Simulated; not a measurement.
# Na16Cl15S, r2SCAN: a self-consistent calculation at fixed positions

Program: an electronic-structure code (development build), plane waves with its own PAW datasets. The cell is a crystal's, with a point defect. It was generated, and needn't be a real material.

## Input

Lengths are in Å, energies in eV and positions fractional. Keys for the starting density, mixing and convergence are left out.

```yaml
crystal:
  lattice:
    - [-5.64573391, 5.64573391, 5.64573391]
    - [5.64573391, -5.64573391, 5.64573391]
    - [5.64573391, 5.64573391, -5.64573391]
  atoms:
    - { symbol: Na, position: [0.996106337, 0.996106337, 0.0] }
    - { symbol: Na, position: [0.996106337, 0.25, 0.746106337] }
    - { symbol: Na, position: [0.0, 0.5, 0.5] }
    - { symbol: Na, position: [0.0, 0.75, 0.25] }
    - { symbol: Na, position: [0.25, 0.996106337, 0.746106337] }
    - { symbol: Na, position: [0.25, 0.25, 0.5] }
    - { symbol: Na, position: [0.25, 0.503893663, 0.253893663] }
    - { symbol: Na, position: [0.25, 0.75, 0.0] }
    - { symbol: Na, position: [0.5, 0.0, 0.5] }
    - { symbol: Na, position: [0.503893663, 0.25, 0.253893663] }
    - { symbol: Na, position: [0.503893663, 0.503893663, 0.0] }
    - { symbol: Na, position: [0.5, 0.75, 0.75] }
    - { symbol: Na, position: [0.75, 0.0, 0.25] }
    - { symbol: Na, position: [0.75, 0.25, 0.0] }
    - { symbol: Na, position: [0.75, 0.5, 0.75] }
    - { symbol: Na, position: [0.75, 0.75, 0.5] }
    - { symbol: Cl, position: [0.5, 0.5, 0.5] }
    - { symbol: Cl, position: [0.5, 0.75, 0.25] }
    - { symbol: Cl, position: [0.5, 0.0, 0.0] }
    - { symbol: Cl, position: [0.5, 0.25, 0.75] }
    - { symbol: Cl, position: [0.75, 0.5, 0.25] }
    - { symbol: Cl, position: [0.75, 0.75, 0.0] }
    - { symbol: Cl, position: [0.75, 0.0, 0.75] }
    - { symbol: Cl, position: [0.75, 0.25, 0.5] }
    - { symbol: Cl, position: [0.0, 0.5, 0.0] }
    - { symbol: Cl, position: [0.0, 0.75, 0.75] }
    - { symbol: Cl, position: [0.0, 0.0, 0.5] }
    - { symbol: Cl, position: [0.0, 0.25, 0.25] }
    - { symbol: Cl, position: [0.25, 0.5, 0.75] }
    - { symbol: Cl, position: [0.25, 0.75, 0.5] }
    - { symbol: Cl, position: [0.25, 0.0, 0.25] }
    - { symbol: S, position: [0.25, 0.25, 0.0], spin: 1.0 }
kpoints:
  mp_grid: { grid: [3, 3, 3], shift: [0.0, 0.0, 0.0] }
magnetization:
  spin_polarized: true
scf:
  occupations: { method: fermi_dirac }
hamiltonian:
  pseudopotentials: { kind: paw }
  xc: r2scan
basis:
  ecutwfc: 500
```

## Result

- Free energy: -41039.9728 eV per cell, -1282.4992 eV per atom (its zero depends on the PAW datasets)
- Energy extrapolated to zero smearing: -41039.9628 eV per cell
- Valence electrons: 255
- k-points at the start of the run: 14 (the crystal's symmetry wasn't imposed)
- Spin: collinear

Electrons near each atom are the smooth valence density's integral over a sphere (radii in Å: Na 1.40, Cl 1.28, S 1.32). The spheres may overlap, only waves up to 11 Å⁻¹ are summed, and the values aren't ionic charges. The spin moments are the program's own, from other spheres that don't overlap.

| Atom | Electrons | Spin moment, μB |
|---|---|---|
| Na 1 | 8.25 | 0.01 |
| Na 2 | 8.26 | 0.00 |
| Na 3 | 8.24 | 0.00 |
| Na 4 | 8.25 | 0.00 |
| Na 5 | 8.26 | 0.00 |
| Na 6 | 8.24 | 0.00 |
| Na 7 | 8.26 | 0.00 |
| Na 8 | 8.24 | 0.00 |
| Na 9 | 8.24 | 0.00 |
| Na 10 | 8.26 | 0.00 |
| Na 11 | 8.25 | 0.01 |
| Na 12 | 8.25 | 0.00 |
| Na 13 | 8.25 | 0.00 |
| Na 14 | 8.24 | 0.00 |
| Na 15 | 8.25 | 0.00 |
| Na 16 | 8.24 | 0.00 |
| Cl 17 | 6.26 | 0.00 |
| Cl 18 | 6.26 | 0.01 |
| Cl 19 | 6.26 | 0.00 |
| Cl 20 | 6.26 | 0.01 |
| Cl 21 | 6.26 | 0.01 |
| Cl 22 | 6.26 | 0.00 |
| Cl 23 | 6.26 | 0.01 |
| Cl 24 | 6.26 | 0.00 |
| Cl 25 | 6.26 | 0.00 |
| Cl 26 | 6.26 | 0.01 |
| Cl 27 | 6.26 | 0.00 |
| Cl 28 | 6.26 | 0.01 |
| Cl 29 | 6.26 | 0.01 |
| Cl 30 | 6.26 | 0.00 |
| Cl 31 | 6.26 | 0.01 |
| S 32 | 5.10 | 0.69 |

Long-wave Fourier components of the smooth valence density, as its integral over the cell times exp(-iG·r), in electrons:

| h k l | d, Å | Re | Im |
|---|---|---|---|
| 0 0 1 | 7.984 | -1.84 | 0.00 |
| 0 1 0 | 7.984 | 0.00 | 1.81 |
| 0 1 -1 | 7.984 | 0.00 | 1.81 |
| 1 0 0 | 7.984 | 0.00 | 1.81 |
| 1 0 -1 | 7.984 | 0.00 | 1.81 |
| 1 -1 0 | 7.984 | -1.84 | 0.00 |
| 1 1 -1 | 5.646 | 0.85 | 0.00 |
| 1 -1 1 | 5.646 | -1.10 | 0.00 |
| 1 -1 -1 | 5.646 | -1.10 | 0.00 |
| 0 1 1 | 4.610 | 0.00 | 1.79 |
| 0 1 -2 | 4.610 | 0.00 | 1.80 |
| 0 2 -1 | 4.610 | 1.66 | 0.00 |
| 1 0 1 | 4.610 | 0.00 | 1.79 |
| 1 0 -2 | 4.610 | 0.00 | 1.79 |

This state isn't known to be the ground state.
